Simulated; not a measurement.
# Rb2KF6V, r2SCAN: a self-consistent calculation at fixed positions

Program: an electronic-structure code (development build), plane waves with its own PAW datasets. The cell is strained, with displaced atoms. It was generated, and needn't be a real material.

## Input

Lengths are in Å, energies in eV and positions fractional. Keys for the starting density, mixing and convergence are left out.

```yaml
crystal:
  lattice:
    - [0.092599, 4.23698, 4.394372]
    - [4.28727, 0.044916, 4.442056]
    - [4.361731, 4.359124, -0.029545]
  atoms:
    - { symbol: Rb, position: [0.236631, 0.210333, 0.287674] }
    - { symbol: Rb, position: [0.730866, 0.786993, 0.728229] }
    - { symbol: K, position: [0.516666, 0.481532, 0.486368] }
    - { symbol: F, position: [0.781858, 0.261917, 0.21827] }
    - { symbol: F, position: [0.21425, 0.796305, 0.20179] }
    - { symbol: F, position: [0.263061, 0.723984, 0.774611] }
    - { symbol: F, position: [0.739621, 0.24333, 0.795312] }
    - { symbol: F, position: [0.222248, 0.206755, 0.788418] }
    - { symbol: F, position: [0.790326, 0.779468, 0.195064] }
    - { symbol: V, position: [0.005535, 0.981258, 0.991439] }
kpoints:
  mp_grid: { grid: [4, 4, 4], shift: [0.0, 0.5, 0.5] }
magnetization:
  spin_polarized: true
scf:
  occupations: { method: gaussian, width: 0.0578 }
hamiltonian:
  pseudopotentials: { kind: paw }
  xc: r2scan
basis:
  ecutwfc: 500
```

## Result

- Free energy: -15887.3729 eV per cell, -1588.7373 eV per atom (its zero depends on the PAW datasets)
- Energy extrapolated to zero smearing: -15887.3729 eV per cell
- Valence electrons: 82
- k-points at the start of the run: 32
- Spin: collinear
- Total spin moment of the cell: about 2.0 μB

Electrons near each atom are the smooth valence density's integral over a sphere (radii in Å: Rb 1.40, K 1.40, F 0.96, V 1.40). The spheres may overlap, only waves up to 11 Å⁻¹ are summed, and the values aren't ionic charges. The spin moments are the program's own, from other spheres that don't overlap.

| Atom | Electrons | Spin moment, μB |
|---|---|---|
| Rb 1 | 7.46 | 0.00 |
| Rb 2 | 7.46 | 0.00 |
| K 3 | 8.14 | 0.00 |
| F 4 | 6.76 | 0.01 |
| F 5 | 6.79 | 0.01 |
| F 6 | 6.75 | 0.02 |
| F 7 | 6.75 | 0.01 |
| F 8 | 6.75 | 0.00 |
| F 9 | 6.77 | 0.01 |
| V 10 | 13.01 | 1.43 |

Long-wave Fourier components of the smooth valence density, as its integral over the cell times exp(-iG·r), in electrons:

| h k l | d, Å | Re | Im |
|---|---|---|---|
| 0 0 1 | 5.085 | 11.0 | 0.42 |
| 1 1 1 | 5.040 | 7.57 | 0.89 |
| 0 1 0 | 4.965 | 10.1 | 0.15 |
| 1 0 0 | 4.894 | 7.81 | 0.29 |
| 1 1 0 | 4.432 | 18.8 | -1.41 |
| 0 1 1 | 4.276 | 16.7 | 2.37 |
| 1 0 1 | 4.273 | 18.5 | -3.68 |
| 0 1 -1 | 3.104 | 12.6 | 2.81 |
| 1 2 1 | 3.084 | 11.1 | 2.03 |
| 1 1 2 | 3.083 | 12.0 | 4.02 |
| 1 0 -1 | 3.070 | 12.0 | 3.74 |
| 2 1 1 | 3.049 | 11.8 | -2.25 |
| 1 -1 0 | 2.965 | 10.7 | -3.32 |
| 1 1 -1 | 2.675 | 6.31 | 0.99 |

This state isn't known to be the ground state.
